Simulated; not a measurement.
# O4K2, PBE: a self-consistent calculation at fixed positions

Program: an electronic-structure code (development build), plane waves with its own PAW datasets. The cell is strained, with displaced atoms. It was generated, and needn't be a real material.

## Input

Lengths are in Å, energies in eV and positions fractional. Keys for the starting density, mixing and convergence are left out.

```yaml
crystal:
  lattice:
    - [-2.832885, -0.035669, 3.356569]
    - [2.855631, -0.043219, 3.375937]
    - [-0.007549, 5.818744, -0.067171]
  atoms:
    - { symbol: O, position: [0.102117, 0.098114, 0.997558] }
    - { symbol: O, position: [0.604977, 0.593361, 0.506769] }
    - { symbol: O, position: [0.40866, 0.412547, 0.497221] }
    - { symbol: O, position: [0.905655, 0.909528, 0.998207] }
    - { symbol: K, position: [0.005773, 0.004222, 0.50024] }
    - { symbol: K, position: [0.499535, 0.49286, 0.004328] }
kpoints:
  mp_grid: { grid: [4, 4, 3], shift: [0.0, 0.5, 0.0] }
magnetization:
  spin_polarized: false
scf:
  occupations: { method: fermi_dirac }
  lower_state_search: "off"
hamiltonian:
  pseudopotentials: { kind: paw }
  xc: pbe
basis:
  ecutwfc: 420
```

## Result

- Free energy: -5340.2253 eV per cell, -890.0375 eV per atom (its zero depends on the PAW datasets)
- Energy extrapolated to zero smearing: -5340.0742 eV per cell
- Valence electrons: 42
- k-points at the start of the run: 24
- Spin: not polarised

Electrons near each atom are the smooth valence density's integral over a sphere (radii in Å: O 0.95, K 1.40). The spheres may overlap, only waves up to 11 Å⁻¹ are summed, and the values aren't ionic charges.

| Atom | Electrons |
|---|---|
| O 1 | 5.83 |
| O 2 | 5.89 |
| O 3 | 5.89 |
| O 4 | 5.82 |
| K 5 | 7.83 |
| K 6 | 7.83 |

Long-wave Fourier components of the smooth valence density, as the integral over the cell of the density times exp(-iG·r), in electrons:

| h k l | d, Å | Re | Im |
|---|---|---|---|
| 0 0 1 | 5.817 | 0.02 | 0.10 |
| 0 1 0 | 4.359 | -0.12 | -0.51 |
| 1 0 0 | 4.330 | 0.02 | -0.10 |
| 0 1 -1 | 3.517 | 4.53 | -0.61 |
| 1 0 -1 | 3.496 | 4.13 | -0.50 |
| 0 1 1 | 3.460 | 4.22 | -0.27 |
| 1 0 1 | 3.452 | 3.80 | -0.15 |
| 1 1 0 | 3.365 | 17.4 | -0.43 |
| 1 1 -1 | 2.943 | -0.47 | 0.66 |
| 0 0 2 | 2.909 | 26.8 | -0.27 |
| 1 1 1 | 2.884 | 0.10 | 0.51 |
| 1 -1 0 | 2.844 | 26.3 | -0.45 |
| 1 -1 1 | 2.558 | 0.01 | 0.12 |
| 1 -1 -1 | 2.553 | -0.01 | -0.04 |

This state isn't known to be the ground state.
